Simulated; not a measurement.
# Ho4Sn2S10, BLYP: a self-consistent calculation at fixed positions

Program: an electronic-structure code (development build), plane waves with its own PAW datasets. The cell is a known structure type with other elements put in, at an estimated volume. It was generated, and needn't be a real material.

## Input

Lengths are in Å, energies in eV and positions fractional. Keys for the starting density, mixing and convergence are left out.

```yaml
crystal:
  lattice:
    - [7.75083, 0.0, 0.0]
    - [0.0, 11.1873, 0.0]
    - [0.0, 0.0, 3.916452]
  atoms:
    - { symbol: Ho, position: [0.43909, 0.16988, 0.5] }
    - { symbol: Ho, position: [0.56091, 0.83012, 0.5] }
    - { symbol: Ho, position: [0.93909, 0.33012, 0.5] }
    - { symbol: Ho, position: [0.06091, 0.66988, 0.5] }
    - { symbol: Sn, position: [0.0, 0.0, 0.0] }
    - { symbol: Sn, position: [0.5, 0.5, 0.0] }
    - { symbol: S, position: [0.8162, 0.0772, 0.5] }
    - { symbol: S, position: [0.1838, 0.9228, 0.5] }
    - { symbol: S, position: [0.3162, 0.4228, 0.5] }
    - { symbol: S, position: [0.6838, 0.5772, 0.5] }
    - { symbol: S, position: [0.1544, 0.20048, 0.0] }
    - { symbol: S, position: [0.8456, 0.79952, 0.0] }
    - { symbol: S, position: [0.6544, 0.29952, 0.0] }
    - { symbol: S, position: [0.3456, 0.70048, 0.0] }
    - { symbol: S, position: [0.5, 0.0, 0.0] }
    - { symbol: S, position: [0.0, 0.5, 0.0] }
kpoints:
  mp_grid: { grid: [3, 2, 5], shift: [0.5, 0.5, 0.5] }
magnetization:
  spin_polarized: false
scf:
  occupations: { method: fermi_dirac }
  lower_state_search: "off"
hamiltonian:
  pseudopotentials: { kind: paw }
  xc: blyp
basis:
  ecutwfc: 420
```

## Result

- Free energy: -66524.4190 eV per cell, -4157.7762 eV per atom (its zero depends on the PAW datasets)
- Energy extrapolated to zero smearing: -66523.0956 eV per cell
- Valence electrons: 172
- k-points at the start of the run: 6
- Spin: not polarised

Electrons near each atom are the smooth valence density's integral over a sphere (radii in Å: Ho 1.40, Sn 1.40, S 1.32). The spheres may overlap, only waves up to 11 Å⁻¹ are summed, and the values aren't ionic charges.

| Atom | Electrons |
|---|---|
| Ho 1 | 18.84 |
| Ho 2 | 18.84 |
| Ho 3 | 18.84 |
| Ho 4 | 18.84 |
| Sn 5 | 12.28 |
| Sn 6 | 12.28 |
| S 7 | 5.34 |
| S 8 | 5.34 |
| S 9 | 5.34 |
| S 10 | 5.34 |
| S 11 | 5.37 |
| S 12 | 5.37 |
| S 13 | 5.37 |
| S 14 | 5.37 |
| S 15 | 5.35 |
| S 16 | 5.35 |

Long-wave Fourier components of the smooth valence density, as its integral over the cell times exp(-iG·r), in electrons:

| h k l | d, Å | Re | Im |
|---|---|---|---|
| 1 1 0 | 6.371 | -8.60 | 0.00 |
| 1 -1 0 | 6.371 | -8.60 | 0.00 |
| 0 2 0 | 5.594 | -10.5 | 0.00 |
| 1 2 0 | 4.536 | -16.6 | 0.00 |
| 1 -2 0 | 4.536 | 16.6 | 0.00 |
| 0 0 1 | 3.917 | -35.8 | 0.00 |
| 2 0 0 | 3.875 | 56.8 | 0.00 |
| 2 1 0 | 3.662 | 29.2 | 0.00 |
| 2 -1 0 | 3.662 | -29.2 | 0.00 |
| 1 3 0 | 3.360 | 59.9 | 0.00 |
| 1 -3 0 | 3.360 | 59.9 | 0.00 |
| 1 1 1 | 3.337 | 34.8 | 0.00 |
| 1 1 -1 | 3.337 | 34.8 | 0.00 |
| 1 -1 1 | 3.337 | 34.8 | 0.00 |

This state isn't known to be the ground state.
